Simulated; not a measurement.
# Ca2Ti2O6, PBE +U: a self-consistent calculation at fixed positions

Program: an electronic-structure code (development build), plane waves with its own PAW datasets. The cell matches entry 1011211 of the Crystallography Open Database, at 1.002 times its volume per atom.

## Input

Lengths are in Å, energies in eV and positions fractional. Keys for the starting density, mixing and convergence are left out.

```yaml
crystal:
  lattice:
    - [3.79762437, 0.0, 3.79762437]
    - [0.0, 3.79762437, 0.0]
    - [3.79762437, 0.0, -3.79762437]
  atoms:
    - { symbol: Ca, position: [0.0, 0.0, 0.0] }
    - { symbol: Ca, position: [0.5, 0.0, 0.5] }
    - { symbol: Ti, position: [0.0, 0.5, 0.5] }
    - { symbol: Ti, position: [0.5, 0.5, 0.0] }
    - { symbol: O, position: [0.25, 0.5, 0.25] }
    - { symbol: O, position: [0.75, 0.5, 0.75] }
    - { symbol: O, position: [0.25, 0.5, 0.75] }
    - { symbol: O, position: [0.75, 0.5, 0.25] }
    - { symbol: O, position: [0.0, 0.0, 0.5] }
    - { symbol: O, position: [0.5, 0.0, 0.0] }
kpoints:
  mp_grid: { grid: [4, 5, 4], shift: [0.5, 0.5, 0.5] }
magnetization:
  spin_polarized: true
scf:
  occupations: { method: fermi_dirac }
hamiltonian:
  pseudopotentials: { kind: paw }
  xc: pbe
  hubbard:
    projectors: all-electron-ortho-atomic
    sites: [{ species: Ti, l: d, u_eff: 6.47 }]
basis:
  ecutwfc: 420
```

## Result

- Free energy: -12042.1341 eV per cell, -1204.2134 eV per atom (its zero depends on the PAW datasets)
- Energy extrapolated to zero smearing: -12042.1341 eV per cell
- Valence electrons: 80
- k-points at the start of the run: 9
- Spin: collinear, with every site's spin moment under 0.01 μB

Electrons near each atom are the smooth valence density's integral over a sphere (radii in Å: Ca 1.40, Ti 1.40, O 0.95). The spheres may overlap, only waves up to 11 Å⁻¹ are summed, and the values aren't ionic charges.

| Atom | Electrons |
|---|---|
| Ca 1 | 8.40 |
| Ca 2 | 8.40 |
| Ti 3 | 12.48 |
| Ti 4 | 12.48 |
| O 5 | 5.83 |
| O 6 | 5.83 |
| O 7 | 5.83 |
| O 8 | 5.83 |
| O 9 | 5.83 |
| O 10 | 5.83 |

Long-wave Fourier components of the smooth valence density, as its integral over the cell times exp(-iG·r), in electrons:

| h k l | d, Å | Re | Im |
|---|---|---|---|
| 1 0 -1 | 3.798 | -13.5 | 0.00 |
| 0 1 0 | 3.798 | -13.5 | 0.00 |
| 1 0 1 | 3.798 | -13.5 | 0.00 |
| 0 0 2 | 2.685 | 14.6 | 0.00 |
| 1 1 1 | 2.685 | 14.6 | 0.00 |
| 1 1 -1 | 2.685 | 14.6 | 0.00 |
| 1 -1 1 | 2.685 | 14.6 | 0.00 |
| 1 -1 -1 | 2.685 | 14.6 | 0.00 |
| 2 0 0 | 2.685 | 14.6 | 0.00 |
| 0 1 2 | 2.193 | 18.3 | 0.00 |
| 0 1 -2 | 2.193 | 18.3 | 0.00 |
| 2 1 0 | 2.193 | 18.3 | 0.00 |
| 2 -1 0 | 2.193 | 18.3 | 0.00 |
| 2 0 -2 | 1.899 | 32.5 | 0.00 |

This state isn't known to be the ground state.
